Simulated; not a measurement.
# K3GaF6, a composed functional: a self-consistent calculation at fixed positions

Program: an electronic-structure code (development build), plane waves with its own PAW datasets. The cell is strained, with displaced atoms. It was generated, and needn't be a real material.

## Input

Lengths are in Å, energies in eV and positions fractional. Keys for the starting density, mixing and convergence are left out.

```yaml
crystal:
  lattice:
    - [-0.0068, 4.41917, 4.482798]
    - [4.498985, -0.008494, 4.484492]
    - [4.447795, 4.369674, 0.042696]
  atoms:
    - { symbol: K, position: [0.258833, 0.248138, 0.247612] }
    - { symbol: K, position: [0.751047, 0.753506, 0.749901] }
    - { symbol: K, position: [0.999651, 0.999706, 0.995231] }
    - { symbol: Ga, position: [0.485417, 0.504334, 0.504351] }
    - { symbol: F, position: [0.711977, 0.285684, 0.29708] }
    - { symbol: F, position: [0.286215, 0.707561, 0.304647] }
    - { symbol: F, position: [0.291093, 0.714341, 0.70063] }
    - { symbol: F, position: [0.712285, 0.287589, 0.714208] }
    - { symbol: F, position: [0.288256, 0.282597, 0.713221] }
    - { symbol: F, position: [0.711196, 0.707242, 0.292779] }
kpoints:
  mp_grid: { grid: [4, 4, 4], shift: [0.0, 0.5, 0.0] }
magnetization:
  spin_polarized: false
scf:
  occupations: { method: fermi_dirac }
  lower_state_search: "off"
hamiltonian:
  pseudopotentials: { kind: paw }
  xc:
    exchange: { pbe: { weight: 1.0, kappa: 1.263, mu: 0.1968 } }
    correlation: pbe
basis:
  ecutwfc: 420
```

## Result

- Free energy: -13236.0912 eV per cell, -1323.6091 eV per atom (its zero depends on the PAW datasets)
- Energy extrapolated to zero smearing: -13236.0912 eV per cell
- Valence electrons: 82
- k-points at the start of the run: 32
- Spin: not polarised

Electrons near each atom are the smooth valence density's integral over a sphere (radii in Å: K 1.40, Ga 1.40, F 0.96). The spheres may overlap, only waves up to 11 Å⁻¹ are summed, and the values aren't ionic charges.

| Atom | Electrons |
|---|---|
| K 1 | 7.77 |
| K 2 | 7.77 |
| K 3 | 7.90 |
| Ga 4 | 13.79 |
| F 5 | 6.73 |
| F 6 | 6.79 |
| F 7 | 6.76 |
| F 8 | 6.73 |
| F 9 | 6.74 |
| F 10 | 6.73 |

Long-wave Fourier components of the smooth valence density, as its integral over the cell times exp(-iG·r), in electrons:

| h k l | d, Å | Re | Im |
|---|---|---|---|
| 0 1 0 | 5.156 | -12.9 | 0.13 |
| 1 0 0 | 5.155 | -13.6 | -0.89 |
| 1 1 1 | 5.143 | -13.9 | -0.04 |
| 0 0 1 | 5.078 | -14.6 | 0.75 |
| 0 1 1 | 4.476 | 18.5 | -0.87 |
| 1 1 0 | 4.462 | 18.2 | 0.92 |
| 1 0 1 | 4.398 | 18.4 | 1.53 |
| 1 2 1 | 3.176 | 16.3 | -0.80 |
| 1 -1 0 | 3.158 | 16.1 | 0.67 |
| 2 1 1 | 3.147 | 16.1 | 0.78 |
| 1 0 -1 | 3.144 | 16.5 | 1.21 |
| 0 1 -1 | 3.118 | 16.4 | -1.60 |
| 1 1 2 | 3.117 | 17.0 | 1.07 |
| 0 2 1 | 2.709 | -1.66 | 0.88 |

This state isn't known to be the ground state.
